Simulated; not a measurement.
# Li2S2O6F2, LDA: a self-consistent calculation at fixed positions

Program: an electronic-structure code (development build), plane waves with its own PAW datasets. The cell matches entry 2106468 of the Crystallography Open Database, at 0.972 times its volume per atom.

## Input

Lengths are in Å, energies in eV and positions fractional. Keys for the starting density, mixing and convergence are left out.

```yaml
crystal:
  lattice:
    - [4.229917, 3.774235, 0.0]
    - [4.229917, -3.774235, 0.0]
    - [0.0, 0.0, -4.933252]
  atoms:
    - { symbol: Li, position: [0.1947, 0.8053, 0.0] }
    - { symbol: Li, position: [0.8053, 0.1947, 0.0] }
    - { symbol: S, position: [0.2913, 0.2913, 0.7285] }
    - { symbol: S, position: [0.7087, 0.7087, 0.2715] }
    - { symbol: O, position: [0.5323, 0.2129, 0.7792] }
    - { symbol: O, position: [0.7871, 0.4677, 0.2208] }
    - { symbol: O, position: [0.4677, 0.7871, 0.2208] }
    - { symbol: O, position: [0.2129, 0.5323, 0.7792] }
    - { symbol: F, position: [0.2744, 0.2744, 0.4173] }
    - { symbol: F, position: [0.7256, 0.7256, 0.5827] }
    - { symbol: O, position: [0.131, 0.131, 0.8278] }
    - { symbol: O, position: [0.869, 0.869, 0.1722] }
kpoints:
  mp_grid: { grid: [3, 3, 4], shift: [0.0, 0.0, 0.5] }
magnetization:
  spin_polarized: false
scf:
  occupations: { method: fermi_dirac, width: 0.1256 }
  lower_state_search: "off"
hamiltonian:
  pseudopotentials: { kind: paw }
  xc: lda
basis:
  ecutwfc: 420
```

## Result

- Free energy: -7062.4924 eV per cell, -588.5410 eV per atom (its zero depends on the PAW datasets)
- Energy extrapolated to zero smearing: -7062.4924 eV per cell
- Valence electrons: 68
- k-points at the start of the run: 12
- Spin: not polarised

Electrons near each atom are the smooth valence density's integral over a sphere (radii in Å: Li 1.40, S 1.32, O 0.95, F 0.96). The spheres may overlap, only waves up to 11 Å⁻¹ are summed, and the values aren't ionic charges.

| Atom | Electrons |
|---|---|
| Li 1 | 3.53 |
| Li 2 | 3.53 |
| S 3 | 10.81 |
| S 4 | 10.81 |
| O 5 | 6.01 |
| O 6 | 6.01 |
| O 7 | 6.01 |
| O 8 | 6.01 |
| F 9 | 6.83 |
| F 10 | 6.83 |
| O 11 | 5.98 |
| O 12 | 5.98 |

Long-wave Fourier components of the smooth valence density, as its integral over the cell times exp(-iG·r), in electrons:

| h k l | d, Å | Re | Im |
|---|---|---|---|
| 0 1 0 | 5.632 | -3.34 | 0.00 |
| 1 0 0 | 5.632 | -3.34 | 0.00 |
| 0 0 1 | 4.933 | 1.62 | 0.00 |
| 1 1 0 | 4.230 | -14.8 | 0.00 |
| 1 -1 0 | 3.774 | 16.3 | 0.00 |
| 0 1 1 | 3.711 | 19.0 | 0.00 |
| 0 1 -1 | 3.711 | -9.10 | 0.00 |
| 1 0 1 | 3.711 | 19.0 | 0.00 |
| 1 0 -1 | 3.711 | -9.10 | 0.00 |
| 1 1 1 | 3.211 | 2.15 | 0.00 |
| 1 1 -1 | 3.211 | 24.0 | 0.00 |
| 1 -1 1 | 2.998 | -9.91 | 0.00 |
| 1 -1 -1 | 2.998 | -9.91 | 0.00 |
| 0 2 0 | 2.816 | -16.4 | 0.00 |

This state isn't known to be the ground state.
